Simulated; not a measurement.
# Al4Ir2Co2, a composed functional: a self-consistent calculation at fixed positions

Program: an electronic-structure code (development build), plane waves with its own PAW datasets. The cell is a known structure type with other elements put in, at an estimated volume. It was generated, and needn't be a real material.

## Input

Lengths are in Å, energies in eV and positions fractional. Keys for the starting density, mixing and convergence are left out.

```yaml
crystal:
  lattice:
    - [3.970747, 0.0, 0.0]
    - [1.985374, -4.584982, 0.0]
    - [0.0, 0.0, -7.050925]
  atoms:
    - { symbol: Al, position: [0.35577, 0.28846, 0.9444] }
    - { symbol: Al, position: [0.64423, 0.71154, 0.4444] }
    - { symbol: Al, position: [0.64423, 0.71154, 0.0556] }
    - { symbol: Al, position: [0.35577, 0.28846, 0.5556] }
    - { symbol: Ir, position: [0.78008, 0.43984, 0.75] }
    - { symbol: Ir, position: [0.21992, 0.56016, 0.25] }
    - { symbol: Co, position: [0.0651, 0.8698, 0.75] }
    - { symbol: Co, position: [0.9349, 0.1302, 0.25] }
kpoints:
  mp_grid: { grid: [5, 4, 3], shift: [0.5, 0.0, 0.0] }
magnetization:
  spin_polarized: false
scf:
  occupations: { method: fermi_dirac }
  lower_state_search: "off"
hamiltonian:
  pseudopotentials: { kind: paw }
  xc: { exchange: r2scan, correlation: pbe }
basis:
  ecutwfc: 500
```

## Result

- Free energy: -36316.0101 eV per cell, -4539.5013 eV per atom (its zero depends on the PAW datasets)
- Energy extrapolated to zero smearing: -36315.8484 eV per cell
- Valence electrons: 80
- k-points at the start of the run: 22
- Spin: not polarised

Electrons near each atom are the smooth valence density's integral over a sphere (radii in Å: Al 1.40, Ir 1.40, Co 1.39). The spheres may overlap, only waves up to 11 Å⁻¹ are summed, and the values aren't ionic charges.

| Atom | Electrons |
|---|---|
| Al 1 | 2.34 |
| Al 2 | 2.34 |
| Al 3 | 2.34 |
| Al 4 | 2.34 |
| Ir 5 | 16.30 |
| Ir 6 | 16.30 |
| Co 7 | 16.27 |
| Co 8 | 16.27 |

Long-wave Fourier components of the smooth valence density, as its integral over the cell times exp(-iG·r), in electrons:

| h k l | d, Å | Re | Im |
|---|---|---|---|
| 0 1 0 | 4.585 | -6.25 | 0.00 |
| 0 1 1 | 3.844 | -9.97 | 0.00 |
| 0 1 -1 | 3.844 | 9.97 | 0.00 |
| 1 0 0 | 3.644 | 27.4 | 0.00 |
| 1 1 0 | 3.644 | 27.4 | 0.00 |
| 0 0 2 | 3.526 | -47.5 | 0.00 |
| 1 1 1 | 3.237 | 10.0 | 0.00 |
| 1 1 -1 | 3.237 | -10.0 | 0.00 |
| 1 0 1 | 3.237 | -10.0 | 0.00 |
| 1 0 -1 | 3.237 | 10.0 | 0.00 |
| 0 1 2 | 2.795 | 0.36 | 0.00 |
| 0 1 -2 | 2.795 | 0.36 | 0.00 |
| 1 0 2 | 2.534 | -24.2 | 0.00 |
| 1 0 -2 | 2.534 | -24.2 | 0.00 |

This state isn't known to be the ground state.
